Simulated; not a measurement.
# I4F4, PBE: a self-consistent calculation at fixed positions

Program: an electronic-structure code (development build), plane waves with its own PAW datasets. The cell is a known structure type with other elements put in, at an estimated volume. It was generated, and needn't be a real material.

## Input

Lengths are in Å, energies in eV and positions fractional. Keys for the starting density, mixing and convergence are left out.

```yaml
crystal:
  lattice:
    - [0.0, 3.707725, 0.0]
    - [6.819217, -1.853862, 0.0]
    - [-0.256517, 1.853862, -8.372729]
  atoms:
    - { symbol: I, position: [0.65374, 0.12497, 0.81749] }
    - { symbol: I, position: [0.34626, 0.87503, 0.18251] }
    - { symbol: F, position: [0.92917, 0.69017, 0.83183] }
    - { symbol: F, position: [0.07083, 0.30983, 0.16817] }
    - { symbol: I, position: [0.11073, 0.77307, 0.55161] }
    - { symbol: I, position: [0.88927, 0.22693, 0.44839] }
    - { symbol: F, position: [0.30659, 0.42726, 0.81408] }
    - { symbol: F, position: [0.69341, 0.57274, 0.18592] }
kpoints:
  mp_grid: { grid: [5, 3, 2], shift: [0.5, 0.0, 0.5] }
magnetization:
  spin_polarized: false
scf:
  occupations: { method: fermi_dirac }
  lower_state_search: "off"
hamiltonian:
  pseudopotentials: { kind: paw }
  xc: pbe
basis:
  ecutwfc: 420
```

## Result

- Free energy: -33274.4894 eV per cell, -4159.3112 eV per atom (its zero depends on the PAW datasets)
- Energy extrapolated to zero smearing: -33274.2982 eV per cell
- Valence electrons: 96
- k-points at the start of the run: 15
- Spin: not polarised

Electrons near each atom are the smooth valence density's integral over a sphere (radii in Å: I 1.40, F 0.96). The spheres may overlap, only waves up to 11 Å⁻¹ are summed, and the values aren't ionic charges.

| Atom | Electrons |
|---|---|
| I 1 | 14.72 |
| I 2 | 14.72 |
| F 3 | 6.48 |
| F 4 | 6.48 |
| I 5 | 14.77 |
| I 6 | 14.77 |
| F 7 | 6.45 |
| F 8 | 6.45 |

Long-wave Fourier components of the smooth valence density, as its integral over the cell times exp(-iG·r), in electrons:

| h k l | d, Å | Re | Im |
|---|---|---|---|
| 0 0 1 | 8.373 | -4.59 | 0.00 |
| 0 1 0 | 6.816 | 8.29 | 0.00 |
| 0 1 -1 | 5.367 | -6.69 | 0.00 |
| 0 1 1 | 5.208 | 0.94 | 0.00 |
| 0 0 2 | 4.186 | -11.5 | 0.00 |
| 0 1 -2 | 3.617 | -18.7 | 0.00 |
| 0 1 2 | 3.519 | 21.2 | 0.00 |
| 1 0 0 | 3.505 | 10.9 | 0.00 |
| 1 -1 1 | 3.505 | 10.9 | 0.00 |
| 1 -1 0 | 3.493 | -24.4 | 0.00 |
| 1 0 1 | 3.493 | -24.4 | 0.00 |
| 0 2 0 | 3.408 | -22.2 | 0.00 |
| 0 2 -1 | 3.191 | 1.98 | 0.00 |
| 0 2 1 | 3.123 | 32.8 | 0.00 |

This state isn't known to be the ground state.
